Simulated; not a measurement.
# Au3In3Sm3, PBE: a self-consistent calculation at fixed positions

Program: an electronic-structure code (development build), plane waves with its own PAW datasets. The cell is strained, with displaced atoms. It was generated, and needn't be a real material.

## Input

Lengths are in Å, energies in eV and positions fractional. Keys for the starting density, mixing and convergence are left out.

```yaml
crystal:
  lattice:
    - [4.044813, 6.78189, 0.025753]
    - [-3.992894, 6.751915, 0.096349]
    - [-0.036991, 0.036938, 4.181291]
  atoms:
    - { symbol: Au, position: [0.359676, 0.28692, 0.946496] }
    - { symbol: Au, position: [0.737443, 0.636675, 0.977359] }
    - { symbol: In, position: [0.253129, 0.783339, 0.965876] }
    - { symbol: In, position: [0.769576, 0.014476, 0.065148] }
    - { symbol: In, position: [0.041822, 0.216372, 0.006425] }
    - { symbol: Sm, position: [0.58159, 0.406414, 0.493061] }
    - { symbol: Sm, position: [0.40045, 0.000864, 0.535329] }
    - { symbol: Sm, position: [0.014183, 0.576811, 0.495622] }
    - { symbol: Au, position: [0.990674, 0.052273, 0.417524] }
kpoints:
  mp_grid: { grid: [3, 3, 4], shift: [0.5, 0.5, 0.0] }
magnetization:
  spin_polarized: false
scf:
  occupations: { method: fermi_dirac }
  lower_state_search: "off"
hamiltonian:
  pseudopotentials: { kind: paw }
  xc: pbe
basis:
  ecutwfc: 420
```

## Result

- Free energy: -80965.0113 eV per cell, -8996.1124 eV per atom (its zero depends on the PAW datasets)
- Energy extrapolated to zero smearing: -80963.7589 eV per cell
- Valence electrons: 144
- k-points at the start of the run: 19
- Spin: not polarised

Electrons near each atom are the smooth valence density's integral over a sphere (radii in Å: Au 1.40, In 1.40, Sm 1.40). The spheres may overlap, only waves up to 11 Å⁻¹ are summed, and the values aren't ionic charges.

| Atom | Electrons |
|---|---|
| Au 1 | 17.93 |
| Au 2 | 17.85 |
| In 3 | 11.49 |
| In 4 | 11.61 |
| In 5 | 11.86 |
| Sm 6 | 13.65 |
| Sm 7 | 13.75 |
| Sm 8 | 13.68 |
| Au 9 | 18.25 |

Long-wave Fourier components of the smooth valence density, as its integral over the cell times exp(-iG·r), in electrons:

| h k l | d, Å | Re | Im |
|---|---|---|---|
| 1 0 0 | 6.934 | 7.67 | -0.77 |
| 0 1 0 | 6.886 | 7.41 | -11.6 |
| 1 1 0 | 6.766 | -2.02 | -5.49 |
| 0 0 1 | 4.180 | 10.0 | -0.74 |
| 1 -1 0 | 4.018 | 19.1 | -14.0 |
| 2 1 0 | 3.947 | 10.2 | -6.04 |
| 1 2 0 | 3.920 | 24.5 | -9.72 |
| 0 1 1 | 3.613 | -5.56 | -7.31 |
| 1 0 -1 | 3.590 | -13.5 | 13.8 |
| 1 1 1 | 3.585 | -11.4 | -11.0 |
| 1 0 1 | 3.570 | 3.79 | -10.5 |
| 0 1 -1 | 3.535 | -1.84 | 10.4 |
| 1 1 -1 | 3.528 | -13.2 | 11.7 |
| 2 0 0 | 3.467 | 5.90 | 9.81 |

This state isn't known to be the ground state.
